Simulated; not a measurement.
# Pt2Si2Ho, PBEsol: a self-consistent calculation at fixed positions

Program: an electronic-structure code (development build), plane waves with its own PAW datasets. The cell is a known structure type with other elements put in, at an estimated volume. It was generated, and needn't be a real material.

## Input

Lengths are in Å, energies in eV and positions fractional. Keys for the starting density, mixing and convergence are left out.

```yaml
crystal:
  lattice:
    - [0.0, 4.126988, 0.0]
    - [4.126988, 0.0, 0.0]
    - [2.063494, 2.063494, -4.767875]
  atoms:
    - { symbol: Pt, position: [0.75, 0.25, 0.5] }
    - { symbol: Pt, position: [0.25, 0.75, 0.5] }
    - { symbol: Si, position: [0.375, 0.375, 0.25] }
    - { symbol: Si, position: [0.625, 0.625, 0.75] }
    - { symbol: Ho, position: [0.0, 0.0, 0.0] }
kpoints:
  mp_grid: { grid: [5, 5, 4], shift: [0.5, 0.5, 0.5] }
magnetization:
  spin_polarized: false
scf:
  occupations: { method: gaussian, width: 0.1176 }
  lower_state_search: "off"
hamiltonian:
  pseudopotentials: { kind: paw }
  xc: pbesol
basis:
  ecutwfc: 420
```

## Result

- Free energy: -37221.1425 eV per cell, -7444.2285 eV per atom (its zero depends on the PAW datasets)
- Energy extrapolated to zero smearing: -37221.0098 eV per cell
- Valence electrons: 65
- k-points at the start of the run: 30
- Spin: not polarised

Electrons near each atom are the smooth valence density's integral over a sphere (radii in Å: Pt 1.40, Si 1.40, Ho 1.40). The spheres may overlap, only waves up to 11 Å⁻¹ are summed, and the values aren't ionic charges.

| Atom | Electrons |
|---|---|
| Pt 1 | 17.41 |
| Pt 2 | 17.41 |
| Si 3 | 4.07 |
| Si 4 | 4.07 |
| Ho 5 | 19.00 |

Long-wave Fourier components of the smooth valence density, as its integral over the cell times exp(-iG·r), in electrons:

| h k l | d, Å | Re | Im |
|---|---|---|---|
| 0 0 1 | 4.768 | -11.9 | 0.00 |
| 0 1 0 | 3.788 | 13.0 | 0.00 |
| 0 1 1 | 3.788 | 13.0 | 0.00 |
| 1 0 0 | 3.788 | 13.0 | 0.00 |
| 1 0 1 | 3.788 | 13.0 | 0.00 |
| 1 1 1 | 2.918 | -5.91 | 0.00 |
| 1 -1 0 | 2.918 | -5.91 | 0.00 |
| 0 1 2 | 2.518 | 12.6 | 0.00 |
| 0 1 -1 | 2.518 | 12.6 | 0.00 |
| 1 0 2 | 2.518 | 12.6 | 0.00 |
| 1 0 -1 | 2.518 | 12.6 | 0.00 |
| 1 1 0 | 2.489 | 29.4 | 0.00 |
| 1 1 2 | 2.489 | 29.4 | 0.00 |
| 1 -1 1 | 2.489 | 29.4 | 0.00 |

This state isn't known to be the ground state.
